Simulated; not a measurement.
# NdCu2, PBE: a self-consistent calculation at fixed positions

Program: an electronic-structure code (development build), plane waves with its own PAW datasets. The cell is a known structure type with other elements put in, at an estimated volume. It was generated, and needn't be a real material.

## Input

Lengths are in Å, energies in eV and positions fractional. Keys for the starting density, mixing and convergence are left out.

```yaml
crystal:
  lattice:
    - [4.07015748, 0.0, 0.0]
    - [-2.03507924, 3.524862, 0.0]
    - [0.0, 0.0, 4.07015748]
  atoms:
    - { symbol: Nd, position: [0.0, 0.0, 0.0] }
    - { symbol: Cu, position: [0.3333, 0.6667, 0.5] }
    - { symbol: Cu, position: [0.6666, 0.3333, 0.5] }
kpoints:
  mp_grid: { grid: [5, 5, 5], shift: [0.0, 0.0, 0.0] }
magnetization:
  spin_polarized: true
scf:
  occupations: { method: fermi_dirac, width: 0.0263 }
hamiltonian:
  pseudopotentials: { kind: paw }
  xc: pbe
basis:
  ecutwfc: 420
```

## Result

- Free energy: -20581.6871 eV per cell, -6860.5624 eV per atom (its zero depends on the PAW datasets)
- Energy extrapolated to zero smearing: -20581.6807 eV per cell
- Valence electrons: 52
- k-points at the start of the run: 63 (the crystal's symmetry wasn't imposed)
- Spin: collinear
- Total spin moment of the cell: about 3.7 μB

Electrons near each atom are the smooth valence density's integral over a sphere (radii in Å: Nd 1.40, Cu 1.40). The spheres may overlap, only waves up to 11 Å⁻¹ are summed, and the values aren't ionic charges. The spin moments are the program's own, from other spheres that don't overlap.

| Atom | Electrons | Spin moment, μB |
|---|---|---|
| Nd 1 | 11.62 | 3.36 |
| Cu 2 | 18.63 | 0.00 |
| Cu 3 | 18.63 | 0.00 |

Long-wave Fourier components of the smooth valence density, as the integral over the cell of the density times exp(-iG·r), in electrons:

| h k l | d, Å | Re | Im |
|---|---|---|---|
| 0 0 1 | 4.070 | -23.7 | 0.00 |
| 0 1 0 | 3.525 | -7.68 | 0.00 |
| 1 -1 0 | 3.525 | -7.68 | 0.00 |
| 1 0 0 | 3.525 | -7.68 | 0.00 |
| 0 1 1 | 2.664 | 19.3 | 0.00 |
| 0 1 -1 | 2.664 | 19.3 | 0.00 |
| 1 -1 1 | 2.664 | 19.3 | 0.00 |
| 1 -1 -1 | 2.664 | 19.3 | 0.00 |
| 1 0 1 | 2.664 | 19.3 | 0.00 |
| 1 0 -1 | 2.664 | 19.3 | 0.00 |
| 1 -2 0 | 2.035 | 26.3 | 0.01 |
| 1 1 0 | 2.035 | 26.3 | 0.01 |
| 0 0 2 | 2.035 | 26.3 | 0.00 |
| 2 -1 0 | 2.035 | 26.3 | 0.01 |

This state isn't known to be the ground state. An open f shell has many self-consistent states, and a run often ends in a higher one.
